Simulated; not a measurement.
# Re, PBEsol: a self-consistent calculation at fixed positions

Program: an electronic-structure code (development build), plane waves with its own PAW datasets. The cell is a known structure type with other elements put in, at an estimated volume. It was generated, and needn't be a real material.

## Input

Lengths are in Å, energies in eV and positions fractional. Keys for the starting density, mixing and convergence are left out.

```yaml
crystal:
  lattice:
    - [0.0, 1.970472, 1.970472]
    - [1.970472, 0.0, 1.970472]
    - [1.970472, 1.970472, 0.0]
  atoms:
    - { symbol: Re, position: [0.0, 0.0, 0.0] }
kpoints:
  mp_grid: { grid: [8, 8, 8], shift: [0.0, 0.0, 0.0] }
magnetization:
  spin_polarized: false
scf:
  occupations: { method: fermi_dirac, width: 0.0116 }
  lower_state_search: "off"
hamiltonian:
  pseudopotentials: { kind: paw }
  xc: pbesol
basis:
  ecutwfc: 420
```

## Result

- Free energy: -10737.1159 eV per cell, -10737.1159 eV per atom (its zero depends on the PAW datasets)
- Energy extrapolated to zero smearing: -10737.1154 eV per cell
- Valence electrons: 15
- k-points at the start of the run: 29
- Spin: not polarised

Electrons near each atom are the smooth valence density's integral over a sphere (radii in Å: Re 1.40). The spheres may overlap, only waves up to 11 Å⁻¹ are summed, and the values aren't ionic charges.

| Atom | Electrons |
|---|---|
| Re 1 | 13.84 |

Long-wave Fourier components of the smooth valence density, as its integral over the cell times exp(-iG·r), in electrons:

| h k l | d, Å | Re | Im |
|---|---|---|---|
| 0 1 0 | 2.275 | 5.64 | 0.00 |
| 1 0 0 | 2.275 | 5.64 | 0.00 |
| 1 1 1 | 2.275 | 5.64 | 0.00 |
| 0 0 1 | 2.275 | 5.64 | 0.00 |
| 0 1 1 | 1.970 | 4.36 | 0.00 |
| 1 0 1 | 1.970 | 4.36 | 0.00 |
| 1 1 0 | 1.970 | 4.36 | 0.00 |
| 1 2 1 | 1.393 | 1.84 | 0.00 |
| 2 1 1 | 1.393 | 1.84 | 0.00 |
| 1 1 2 | 1.393 | 1.84 | 0.00 |
| 1 -1 0 | 1.393 | 1.84 | 0.00 |
| 0 1 -1 | 1.393 | 1.84 | 0.00 |
| 1 0 -1 | 1.393 | 1.84 | 0.00 |
| 0 2 1 | 1.188 | 0.88 | 0.00 |

This state isn't known to be the ground state.
